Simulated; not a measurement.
# Bi2Fe2O6, r2SCAN: a self-consistent calculation at fixed positions

Program: an electronic-structure code (development build), plane waves with its own PAW datasets. The cell matches entry 2102915 of the Crystallography Open Database, at 0.966 times its volume per atom.

## Input

Lengths are in Å, energies in eV and positions fractional. Keys for the starting density, mixing and convergence are left out.

```yaml
crystal:
  lattice:
    - [2.76862945, 1.5984734, 4.59564687]
    - [-2.76862945, 1.5984734, 4.59564687]
    - [0.0, -3.19694681, 4.59564687]
  atoms:
    - { symbol: Bi, position: [0.0, 0.0, 0.0] }
    - { symbol: Bi, position: [0.5, 0.5, 0.5] }
    - { symbol: Fe, position: [0.22153, 0.22153, 0.22153] }
    - { symbol: Fe, position: [0.72153, 0.72153, 0.72153] }
    - { symbol: O, position: [0.40139, 0.52219, 0.93599] }
    - { symbol: O, position: [0.93599, 0.40139, 0.52219] }
    - { symbol: O, position: [0.52219, 0.93599, 0.40139] }
    - { symbol: O, position: [0.43599, 0.02219, 0.90139] }
    - { symbol: O, position: [0.02219, 0.90139, 0.43599] }
    - { symbol: O, position: [0.90139, 0.43599, 0.02219] }
kpoints:
  mp_grid: { grid: [4, 4, 4], shift: [0.0, 0.0, 0.0] }
magnetization:
  spin_polarized: true
scf:
  occupations: { method: fermi_dirac }
hamiltonian:
  pseudopotentials: { kind: paw }
  xc: r2scan
basis:
  ecutwfc: 500
```

## Result

- Free energy: -37204.5379 eV per cell, -3720.4538 eV per atom (its zero depends on the PAW datasets)
- Energy extrapolated to zero smearing: -37204.5378 eV per cell
- Valence electrons: 98
- k-points at the start of the run: 36 (the crystal's symmetry wasn't imposed)
- Spin: collinear
- Total spin moment of the cell: about 0.0 μB

Electrons near each atom are the smooth valence density's integral over a sphere (radii in Å: Bi 1.40, Fe 1.40, O 0.95). The spheres may overlap, only waves up to 11 Å⁻¹ are summed, and the values aren't ionic charges. The spin moments are the program's own, from other spheres that don't overlap.

| Atom | Electrons | Spin moment, μB |
|---|---|---|
| Bi 1 | 12.63 | 0.00 |
| Bi 2 | 12.63 | 0.00 |
| Fe 3 | 15.98 | -3.73 |
| Fe 4 | 15.98 | 3.73 |
| O 5 | 5.74 | -0.06 |
| O 6 | 5.74 | -0.06 |
| O 7 | 5.74 | -0.06 |
| O 8 | 5.74 | 0.06 |
| O 9 | 5.74 | 0.06 |
| O 10 | 5.74 | 0.06 |

Long-wave Fourier components of the smooth valence density, as its integral over the cell times exp(-iG·r), in electrons:

| h k l | d, Å | Re | Im |
|---|---|---|---|
| 1 1 0 | 3.937 | -10.2 | -15.5 |
| 0 1 1 | 3.937 | -10.2 | -15.5 |
| 1 0 1 | 3.937 | -10.2 | -15.5 |
| 1 1 2 | 2.799 | 26.3 | 8.11 |
| 1 2 1 | 2.799 | 26.3 | 8.11 |
| 2 1 1 | 2.799 | 26.3 | 8.11 |
| 0 1 -1 | 2.769 | 26.2 | 0.00 |
| 1 0 -1 | 2.769 | 26.2 | 0.00 |
| 1 -1 0 | 2.769 | 26.2 | 0.00 |
| 0 1 2 | 2.372 | -8.25 | 6.72 |
| 1 0 2 | 2.372 | 8.25 | -6.72 |
| 1 2 0 | 2.372 | -8.25 | 6.72 |
| 2 1 0 | 2.372 | 8.25 | -6.72 |
| 0 2 1 | 2.372 | 8.25 | -6.72 |

This state isn't known to be the ground state.
